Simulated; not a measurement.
# Sb2CaRh2, PBE: a self-consistent calculation at fixed positions

Program: an electronic-structure code (development build), plane waves with its own PAW datasets. The cell is a known structure type with other elements put in, then strained and with its atoms displaced. It was generated, and needn't be a real material.

## Input

Lengths are in Å, energies in eV and positions fractional. Keys for the starting density, mixing and convergence are left out.

```yaml
crystal:
  lattice:
    - [4.449312, -0.076896, 0.115955]
    - [-2.29125, 3.848027, -0.11411]
    - [0.194886, -0.108936, 7.553205]
  atoms:
    - { symbol: Sb, position: [0.346534, 0.646178, 0.625417] }
    - { symbol: Sb, position: [0.652593, 0.324602, 0.369952] }
    - { symbol: Ca, position: [0.029878, 0.034759, 0.993891] }
    - { symbol: Rh, position: [0.316416, 0.651708, 0.273367], spin: 1, spin_axis: [0.91173, -0.21424, 0.3505] }
    - { symbol: Rh, position: [0.650552, 0.333726, 0.726097], spin: 1, spin_axis: [-0.02055, -0.48072, 0.87663] }
kpoints:
  mp_grid: { grid: [5, 5, 3], shift: [0.5, 0.0, 0.0] }
magnetization:
  noncollinear: true
  spin_orbit: false
scf:
  occupations: { method: fermi_dirac }
hamiltonian:
  pseudopotentials: { kind: paw }
  xc: pbe
basis:
  ecutwfc: 420
```

## Result

- Free energy: -27593.0496 eV per cell, -5518.6099 eV per atom (its zero depends on the PAW datasets)
- Energy extrapolated to zero smearing: -27592.9777 eV per cell
- Valence electrons: 74
- k-points at the start of the run: 38
- Spin: spinor wavefunctions, with every site's spin moment under 0.01 μB

Electrons near each atom are the smooth valence density's integral over a sphere (radii in Å: Sb 1.40, Ca 1.40, Rh 1.40). The spheres may overlap, only waves up to 11 Å⁻¹ are summed, and the values aren't ionic charges.

| Atom | Electrons |
|---|---|
| Sb 1 | 13.16 |
| Sb 2 | 13.16 |
| Ca 3 | 8.34 |
| Rh 4 | 16.30 |
| Rh 5 | 16.30 |

Long-wave Fourier components of the smooth valence density, as its integral over the cell times exp(-iG·r), in electrons:

| h k l | d, Å | Re | Im |
|---|---|---|---|
| 0 0 1 | 7.543 | -14.7 | 0.06 |
| 1 -1 0 | 3.895 | -13.3 | 0.24 |
| 0 1 0 | 3.807 | -18.3 | -3.09 |
| 1 0 0 | 3.782 | -18.0 | -2.59 |
| 0 0 2 | 3.772 | -18.4 | 0.41 |
| 1 -1 1 | 3.547 | 21.4 | 2.42 |
| 0 1 -1 | 3.437 | 7.21 | -0.89 |
| 1 0 1 | 3.422 | 6.88 | -2.56 |
| 1 -1 -1 | 3.380 | 5.06 | -3.01 |
| 0 1 1 | 3.361 | 22.7 | -0.57 |
| 1 0 -1 | 3.342 | 23.8 | 0.93 |
| 1 -1 2 | 2.793 | 24.2 | -0.15 |
| 0 1 -2 | 2.717 | 6.55 | -1.68 |
| 1 0 2 | 2.711 | 6.43 | 0.57 |

This state isn't known to be the ground state.
